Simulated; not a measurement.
# HfCs2F6Si2Lu6, PBE: a self-consistent calculation at fixed positions

Program: an electronic-structure code (development build), plane waves with its own PAW datasets. The cell is a stack of two films. It was generated, and needn't be a real material.

## Input

Lengths are in Å, energies in eV and positions fractional. Keys for the starting density, mixing and convergence are left out.

```yaml
crystal:
  lattice:
    - [6.556266, -0.019641, 0.010045]
    - [-0.015614, 5.130129, 0.024436]
    - [0.018662, 0.057108, 12.044156]
  atoms:
    - { symbol: Hf, position: [0.852065, 0.533954, 0.403089] }
    - { symbol: Cs, position: [0.865033, 0.218201, 0.104217] }
    - { symbol: Cs, position: [0.344124, 0.832264, 0.255072] }
    - { symbol: F, position: [0.120862, 0.705227, 0.038005] }
    - { symbol: F, position: [0.603302, 0.730046, 0.041021] }
    - { symbol: F, position: [0.853433, 0.724806, 0.258229] }
    - { symbol: F, position: [0.085334, 0.327111, 0.343632] }
    - { symbol: F, position: [0.336962, 0.337421, 0.110027] }
    - { symbol: F, position: [0.628712, 0.332935, 0.335276] }
    - { symbol: Si, position: [0.239806, 0.59823, 0.633111] }
    - { symbol: Si, position: [0.72921, 0.085899, 0.801201] }
    - { symbol: Lu, position: [0.971865, 0.59794, 0.876727] }
    - { symbol: Lu, position: [0.47709, 0.071762, 0.564022] }
    - { symbol: Lu, position: [0.718664, 0.57165, 0.63705] }
    - { symbol: Lu, position: [0.966246, 0.07673, 0.557035] }
    - { symbol: Lu, position: [0.468404, 0.572471, 0.876989] }
    - { symbol: Lu, position: [0.235622, 0.063615, 0.798953] }
kpoints:
  mp_grid: { grid: [3, 4, 2], shift: [0.5, 0.5, 0.5] }
magnetization:
  spin_polarized: false
scf:
  occupations: { method: fermi_dirac }
  lower_state_search: "off"
hamiltonian:
  pseudopotentials: { kind: paw }
  xc: pbe
basis:
  ecutwfc: 420
```

## Result

- Free energy: -121587.4901 eV per cell, -7152.2053 eV per atom (its zero depends on the PAW datasets)
- Energy extrapolated to zero smearing: -121587.3293 eV per cell
- Valence electrons: 244
- k-points at the start of the run: 12
- Spin: not polarised

Electrons near each atom are the smooth valence density's integral over a sphere (radii in Å: Hf 1.40, Cs 1.40, F 0.96, Si 1.40, Lu 1.40). The spheres may overlap, only waves up to 11 Å⁻¹ are summed, and the values aren't ionic charges.

| Atom | Electrons |
|---|---|
| Hf 1 | 24.22 |
| Cs 2 | 6.69 |
| Cs 3 | 6.68 |
| F 4 | 6.64 |
| F 5 | 6.64 |
| F 6 | 6.71 |
| F 7 | 6.70 |
| F 8 | 6.62 |
| F 9 | 6.71 |
| Si 10 | 3.01 |
| Si 11 | 3.05 |
| Lu 12 | 22.86 |
| Lu 13 | 22.85 |
| Lu 14 | 23.00 |
| Lu 15 | 22.89 |
| Lu 16 | 22.81 |
| Lu 17 | 22.90 |

Long-wave Fourier components of the smooth valence density, as its integral over the cell times exp(-iG·r), in electrons:

| h k l | d, Å | Re | Im |
|---|---|---|---|
| 0 0 1 | 12.044 | -23.3 | 45.5 |
| 1 0 0 | 6.556 | 13.0 | 19.3 |
| 0 0 2 | 6.022 | 12.7 | 18.1 |
| 1 0 1 | 5.766 | 5.85 | -48.2 |
| 1 0 -1 | 5.751 | -23.4 | -25.1 |
| 0 1 0 | 5.130 | -28.8 | 9.90 |
| 0 1 1 | 4.736 | -30.3 | 39.2 |
| 0 1 -1 | 4.704 | -17.4 | 17.1 |
| 1 0 2 | 4.442 | 14.2 | 37.0 |
| 1 0 -2 | 4.428 | -6.62 | -2.53 |
| 1 -1 0 | 4.052 | 11.5 | -47.7 |
| 1 1 0 | 4.028 | -24.5 | -43.1 |
| 0 0 3 | 4.015 | -19.9 | 34.8 |
| 0 1 2 | 3.924 | -13.4 | -49.4 |

This state isn't known to be the ground state.
